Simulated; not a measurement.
# Cr2V6, PBE +U with spin-orbit coupling: a self-consistent calculation at fixed positions

Program: an electronic-structure code (development build), plane waves with its own PAW datasets. The cell is a known structure type with other elements put in, at an estimated volume. It was generated, and needn't be a real material.

## Input

Lengths are in Å, energies in eV and positions fractional. Keys for the starting density, mixing and convergence are left out.

```yaml
crystal:
  lattice:
    - [3.697433, 0.0, 3.697433]
    - [0.0, 3.697433, 0.0]
    - [3.697433, 0.0, -3.697433]
  atoms:
    - { symbol: Cr, position: [0.0, 0.0, 0.0], spin: 3, spin_axis: [0.70711, 0.0, -0.70711] }
    - { symbol: Cr, position: [0.5, 0.0, 0.5], spin: 3, spin_axis: [0.70711, 0.0, -0.70711] }
    - { symbol: V, position: [0.25, 0.5, 0.75], spin: 2, spin_axis: [0.70711, 0.0, -0.70711] }
    - { symbol: V, position: [0.75, 0.5, 0.25], spin: 2, spin_axis: [0.70711, 0.0, -0.70711] }
    - { symbol: V, position: [0.0, 0.0, 0.5], spin: 2, spin_axis: [0.70711, 0.0, -0.70711] }
    - { symbol: V, position: [0.5, 0.0, 0.0], spin: 2, spin_axis: [0.70711, 0.0, -0.70711] }
    - { symbol: V, position: [0.25, 0.5, 0.25], spin: 2, spin_axis: [0.70711, 0.0, -0.70711] }
    - { symbol: V, position: [0.75, 0.5, 0.75], spin: 2, spin_axis: [0.70711, 0.0, -0.70711] }
kpoints:
  mp_grid: { grid: [4, 5, 4], shift: [0.0, 0.5, 0.0] }
magnetization:
  noncollinear: true
  spin_orbit: true
scf:
  occupations: { method: gaussian, width: 0.0364 }
hamiltonian:
  pseudopotentials: { kind: paw_fr }
  xc: pbe
  hubbard:
    projectors: all-electron-ortho-atomic
    sites:
      - { species: Cr, l: d, u: 7.22, j: 0.41 }
      - { species: V, l: d, u: 5.15, j: 0.43 }
basis:
  ecutwfc: 420
```

## Result

- Free energy: -24194.8317 eV per cell, -3024.3540 eV per atom (its zero depends on the PAW datasets)
- Energy extrapolated to zero smearing: -24194.8310 eV per cell
- Valence electrons: 106
- k-points at the start of the run: 27
- Spin: spinor wavefunctions
- Total spin moment of the cell: about (1.7, 0.0, -1.7) μB

Electrons near each atom are the smooth valence density's integral over a sphere (radii in Å: Cr 1.40, V 1.40). The spheres may overlap, only waves up to 11 Å⁻¹ are summed, and the values aren't ionic charges. The spin moments are the program's own, under a smooth weight round each atom that overlaps its neighbours', so an atom can show some of a neighbour's spin and they needn't add up to the total.

| Atom | Electrons | Spin moment (x, y, z), μB |
|---|---|---|
| Cr 1 | 13.85 | 2.51, 0.00, -2.51 |
| Cr 2 | 13.85 | 2.51, 0.00, -2.51 |
| V 3 | 12.69 | -2.13, 0.00, 0.96 |
| V 4 | 12.69 | -2.13, 0.00, 0.96 |
| V 5 | 12.65 | 1.41, 0.00, -1.41 |
| V 6 | 12.65 | 1.41, 0.00, -1.41 |
| V 7 | 12.69 | -0.96, 0.00, 2.13 |
| V 8 | 12.69 | -0.96, 0.00, 2.13 |

Eigenvalues of the Hubbard occupation matrices (spin and orbital together):

- Cr 1 3d: 0.04 0.06 0.07 0.09 0.09 0.93 0.93 0.94 0.96 0.96
- Cr 2 3d: 0.04 0.06 0.07 0.09 0.09 0.93 0.93 0.94 0.96 0.96
- V 3 3d: 0.05 0.07 0.08 0.08 0.16 0.27 0.68 0.86 0.90 0.90
- V 4 3d: 0.05 0.07 0.08 0.08 0.16 0.27 0.68 0.86 0.90 0.90
- V 5 3d: 0.06 0.09 0.09 0.09 0.14 0.17 0.65 0.88 0.91 0.91
- V 6 3d: 0.06 0.09 0.09 0.09 0.14 0.17 0.65 0.88 0.91 0.91
- V 7 3d: 0.05 0.07 0.08 0.08 0.16 0.27 0.68 0.86 0.90 0.90
- V 8 3d: 0.05 0.07 0.08 0.08 0.16 0.27 0.68 0.86 0.90 0.90

Long-wave Fourier components of the smooth valence density, as its integral over the cell times exp(-iG·r), in electrons:

| h k l | d, Å | Re | Im |
|---|---|---|---|
| 0 1 0 | 3.697 | 2.08 | 0.00 |
| 1 0 1 | 3.697 | 2.12 | 0.00 |
| 1 0 -1 | 3.697 | 2.12 | 0.00 |
| 0 0 2 | 2.615 | 1.99 | 0.00 |
| 1 1 1 | 2.615 | 2.12 | 0.00 |
| 1 1 -1 | 2.615 | 2.12 | 0.00 |
| 1 -1 1 | 2.615 | 2.12 | 0.00 |
| 1 -1 -1 | 2.615 | 2.12 | 0.00 |
| 2 0 0 | 2.615 | 1.99 | 0.00 |
| 0 1 2 | 2.135 | 51.5 | 0.00 |
| 0 1 -2 | 2.135 | 51.5 | 0.00 |
| 2 1 0 | 2.135 | 51.5 | 0.00 |
| 2 -1 0 | 2.135 | 51.5 | 0.00 |
| 0 2 0 | 1.849 | 43.1 | 0.00 |

This state isn't known to be the ground state.
